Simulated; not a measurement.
# Ga2CdSe4, PBE: a self-consistent calculation at fixed positions

Program: an electronic-structure code (development build), plane waves with its own PAW datasets. The cell is a known structure type with other elements put in, at an estimated volume. It was generated, and needn't be a real material.

## Input

Lengths are in Å, energies in eV and positions fractional. Keys for the starting density, mixing and convergence are left out.

```yaml
crystal:
  lattice:
    - [0.0, 5.770185, 0.0]
    - [5.770185, 0.0, 0.0]
    - [2.885093, 2.885093, -5.212415]
  atoms:
    - { symbol: Ga, position: [0.5, 0.5, 0.0] }
    - { symbol: Ga, position: [0.75, 0.25, 0.5] }
    - { symbol: Cd, position: [0.0, 0.0, 0.0] }
    - { symbol: Se, position: [0.4, 0.41, 0.72] }
    - { symbol: Se, position: [0.59, 0.12, 0.28] }
    - { symbol: Se, position: [0.88, 0.87, 0.72] }
    - { symbol: Se, position: [0.13, 0.6, 0.28] }
kpoints:
  mp_grid: { grid: [4, 4, 4], shift: [0.0, 0.0, 0.0] }
magnetization:
  spin_polarized: false
scf:
  occupations: { method: fermi_dirac, width: 0.07 }
  lower_state_search: "off"
hamiltonian:
  pseudopotentials: { kind: paw }
  xc: pbe
basis:
  ecutwfc: 420
```

## Result

- Free energy: -37700.9678 eV per cell, -5385.8525 eV per atom (its zero depends on the PAW datasets)
- Energy extrapolated to zero smearing: -37700.9678 eV per cell
- Valence electrons: 110
- k-points at the start of the run: 14
- Spin: not polarised

Electrons near each atom are the smooth valence density's integral over a sphere (radii in Å: Ga 1.40, Cd 1.40, Se 1.40). The spheres may overlap, only waves up to 11 Å⁻¹ are summed, and the values aren't ionic charges.

| Atom | Electrons |
|---|---|
| Ga 1 | 12.19 |
| Ga 2 | 12.26 |
| Cd 3 | 18.83 |
| Se 4 | 15.11 |
| Se 5 | 15.11 |
| Se 6 | 15.11 |
| Se 7 | 15.11 |

Long-wave Fourier components of the smooth valence density, as its integral over the cell times exp(-iG·r), in electrons:

| h k l | d, Å | Re | Im |
|---|---|---|---|
| 0 0 1 | 5.212 | 6.76 | 0.00 |
| 0 1 0 | 5.048 | 2.65 | -9.72 |
| 0 1 1 | 5.048 | 2.65 | 9.72 |
| 1 0 0 | 5.048 | 2.65 | 9.72 |
| 1 0 1 | 5.048 | 2.65 | -9.72 |
| 1 -1 0 | 4.080 | 16.1 | 0.00 |
| 1 1 1 | 4.080 | 16.1 | 0.00 |
| 1 1 0 | 3.213 | 32.7 | 44.3 |
| 1 1 2 | 3.213 | 32.7 | -44.3 |
| 1 -1 1 | 3.213 | 32.7 | 44.3 |
| 1 -1 -1 | 3.213 | 32.7 | -44.3 |
| 0 1 2 | 2.977 | 7.99 | -9.51 |
| 0 1 -1 | 2.977 | 7.99 | 9.51 |
| 1 0 2 | 2.977 | 7.99 | 9.51 |

This state isn't known to be the ground state.
